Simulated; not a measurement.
# CuGa8N9, PBE +U: a self-consistent calculation at fixed positions

Program: an electronic-structure code (development build), plane waves with its own PAW datasets. The cell is a slab in vacuum. It was generated, and needn't be a real material.

## Input

Lengths are in Å, energies in eV and positions fractional. Keys for the starting density, mixing and convergence are left out.

```yaml
crystal:
  lattice:
    - [9.82302904, 0.0, 0.0]
    - [-4.91151452, 8.50699269, 0.0]
    - [0.0, 0.0, 12.0]
  atoms:
    - { symbol: Cu, position: [0.0, 0.0, 0.5], spin: 2.0 }
    - { symbol: Ga, position: [0.0, 0.333333333, 0.5] }
    - { symbol: Ga, position: [0.0, 0.666666667, 0.5] }
    - { symbol: Ga, position: [0.333333333, 0.0, 0.5] }
    - { symbol: Ga, position: [0.333333333, 0.333333333, 0.5] }
    - { symbol: Ga, position: [0.333333333, 0.666666667, 0.5] }
    - { symbol: Ga, position: [0.666666667, 0.0, 0.5] }
    - { symbol: Ga, position: [0.666666667, 0.333333333, 0.5] }
    - { symbol: Ga, position: [0.666666667, 0.666666667, 0.5] }
    - { symbol: "N", position: [0.112396031, 0.224792061, 0.5] }
    - { symbol: "N", position: [0.111111111, 0.555555556, 0.5] }
    - { symbol: "N", position: [0.112396031, 0.887603969, 0.5] }
    - { symbol: "N", position: [0.444444444, 0.222222222, 0.5] }
    - { symbol: "N", position: [0.444444444, 0.555555556, 0.5] }
    - { symbol: "N", position: [0.444444444, 0.888888889, 0.5] }
    - { symbol: "N", position: [0.777777778, 0.222222222, 0.5] }
    - { symbol: "N", position: [0.777777778, 0.555555556, 0.5] }
    - { symbol: "N", position: [0.775207939, 0.887603969, 0.5] }
kpoints:
  mp_grid: { grid: [2, 2, 1], shift: [0.0, 0.0, 0.0] }
magnetization:
  spin_polarized: true
scf:
  occupations: { method: gaussian, width: 0.0404 }
hamiltonian:
  pseudopotentials: { kind: paw }
  xc: pbe
  hubbard:
    projectors: all-electron-ortho-atomic
    sites: [{ species: Cu, l: d, u_eff: 4.75 }]
basis:
  ecutwfc: 420
```

## Result

- Free energy: -40341.5446 eV per cell, -2241.1969 eV per atom (its zero depends on the PAW datasets)
- Energy extrapolated to zero smearing: -40341.5398 eV per cell
- Valence electrons: 168
- k-points at the start of the run: 2
- Spin: collinear
- Total spin moment of the cell: about 2.0 μB

Electrons near each atom are the smooth valence density's integral over a sphere (radii in Å: Cu 1.40, Ga 1.40, N 1.02). The spheres may overlap, only waves up to 11 Å⁻¹ are summed, and the values aren't ionic charges. The spin moments are the program's own, from other spheres that don't overlap.

| Atom | Electrons | Spin moment, μB |
|---|---|---|
| Cu 1 | 19.03 | 0.46 |
| Ga 2 | 12.72 | 0.01 |
| Ga 3 | 12.72 | 0.01 |
| Ga 4 | 12.72 | 0.01 |
| Ga 5 | 12.72 | 0.01 |
| Ga 6 | 12.70 | 0.00 |
| Ga 7 | 12.72 | 0.01 |
| Ga 8 | 12.71 | 0.00 |
| Ga 9 | 12.72 | 0.01 |
| N 10 | 4.84 | 0.28 |
| N 11 | 4.91 | 0.07 |
| N 12 | 4.84 | 0.28 |
| N 13 | 4.92 | 0.03 |
| N 14 | 4.91 | 0.07 |
| N 15 | 4.91 | 0.07 |
| N 16 | 4.92 | 0.03 |
| N 17 | 4.92 | 0.03 |
| N 18 | 4.84 | 0.28 |

Eigenvalues of the Hubbard occupation matrices (spin up; spin down):

- Cu 1 3d: 0.98 0.99 0.99 1.00 1.00; 0.81 0.81 0.97 0.97 0.98

Long-wave Fourier components of the smooth valence density, as its integral over the cell times exp(-iG·r), in electrons:

| h k l | d, Å | Re | Im |
|---|---|---|---|
| 0 0 1 | 12.000 | -163 | 0.00 |
| 0 1 0 | 8.507 | 6.00 | 0.05 |
| 1 0 0 | 8.507 | 6.00 | -0.05 |
| 1 -1 0 | 8.507 | 6.00 | 0.05 |
| 0 1 1 | 6.940 | -5.94 | -0.04 |
| 0 1 -1 | 6.940 | -5.94 | -0.04 |
| 1 0 1 | 6.940 | -5.94 | 0.04 |
| 1 0 -1 | 6.940 | -5.94 | 0.04 |
| 1 -1 1 | 6.940 | -5.94 | -0.04 |
| 1 -1 -1 | 6.940 | -5.94 | -0.04 |
| 0 0 2 | 6.000 | 151 | 0.00 |
| 2 -1 0 | 4.912 | 5.87 | 0.00 |
| 1 1 0 | 4.912 | 5.87 | 0.00 |
| 1 -2 0 | 4.912 | 5.87 | 0.00 |

This state isn't known to be the ground state.
